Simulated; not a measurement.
# Bi2CdSnTe4, PBEsol: a self-consistent calculation at fixed positions

Program: an electronic-structure code (development build), plane waves with its own PAW datasets. The cell is a known structure type with other elements put in, at an estimated volume. It was generated, and needn't be a real material.

## Input

Lengths are in Å, energies in eV and positions fractional. Keys for the starting density, mixing and convergence are left out.

```yaml
crystal:
  lattice:
    - [-4.266741, 4.266741, 3.655015]
    - [4.266741, -4.266741, 3.655015]
    - [4.266741, 4.266741, -3.655015]
  atoms:
    - { symbol: Bi, position: [0.5, 0.0, 0.5] }
    - { symbol: Bi, position: [0.0, 0.5, 0.5] }
    - { symbol: Cd, position: [0.5, 0.5, 0.0] }
    - { symbol: Sn, position: [0.0, 0.0, 0.0] }
    - { symbol: Te, position: [0.42166, 0.42166, 0.36418] }
    - { symbol: Te, position: [0.57834, 0.94252, 0.0] }
    - { symbol: Te, position: [0.05748, 0.05748, 0.63582] }
    - { symbol: Te, position: [0.94252, 0.57834, 0.0] }
kpoints:
  mp_grid: { grid: [3, 3, 3], shift: [0.5, 0.5, 0.5] }
magnetization:
  spin_polarized: false
scf:
  occupations: { method: fermi_dirac }
  lower_state_search: "off"
hamiltonian:
  pseudopotentials: { kind: paw }
  xc: pbesol
basis:
  ecutwfc: 420
```

## Result

- Free energy: -66223.7476 eV per cell, -8277.9684 eV per atom (its zero depends on the PAW datasets)
- Energy extrapolated to zero smearing: -66223.6618 eV per cell
- Valence electrons: 128
- k-points at the start of the run: 6
- Spin: not polarised

Electrons near each atom are the smooth valence density's integral over a sphere (radii in Å: Bi 1.40, Cd 1.40, Sn 1.40, Te 1.40). The spheres may overlap, only waves up to 11 Å⁻¹ are summed, and the values aren't ionic charges.

| Atom | Electrons |
|---|---|
| Bi 1 | 12.60 |
| Bi 2 | 12.60 |
| Cd 3 | 18.68 |
| Sn 4 | 12.24 |
| Te 5 | 14.03 |
| Te 6 | 14.03 |
| Te 7 | 14.03 |
| Te 8 | 14.03 |

Long-wave Fourier components of the smooth valence density, as its integral over the cell times exp(-iG·r), in electrons:

| h k l | d, Å | Re | Im |
|---|---|---|---|
| 0 0 1 | 6.034 | 14.2 | 0.00 |
| 1 -1 0 | 6.034 | 14.2 | 0.00 |
| 0 1 0 | 5.552 | -4.53 | 0.00 |
| 0 1 -1 | 5.552 | -4.53 | 0.00 |
| 1 0 0 | 5.552 | -4.53 | 0.00 |
| 1 0 -1 | 5.552 | -4.53 | 0.00 |
| 1 -1 -1 | 4.267 | 16.0 | 0.00 |
| 1 -1 1 | 4.267 | 16.0 | 0.00 |
| 1 1 -1 | 3.655 | -0.04 | 0.00 |
| 2 -1 -1 | 3.383 | -6.26 | -28.3 |
| 0 1 1 | 3.383 | -6.26 | 28.3 |
| 0 1 -2 | 3.383 | -6.26 | 28.3 |
| 1 0 -2 | 3.383 | -6.26 | 28.3 |
| 1 -2 0 | 3.383 | -6.26 | 28.3 |

This state isn't known to be the ground state.
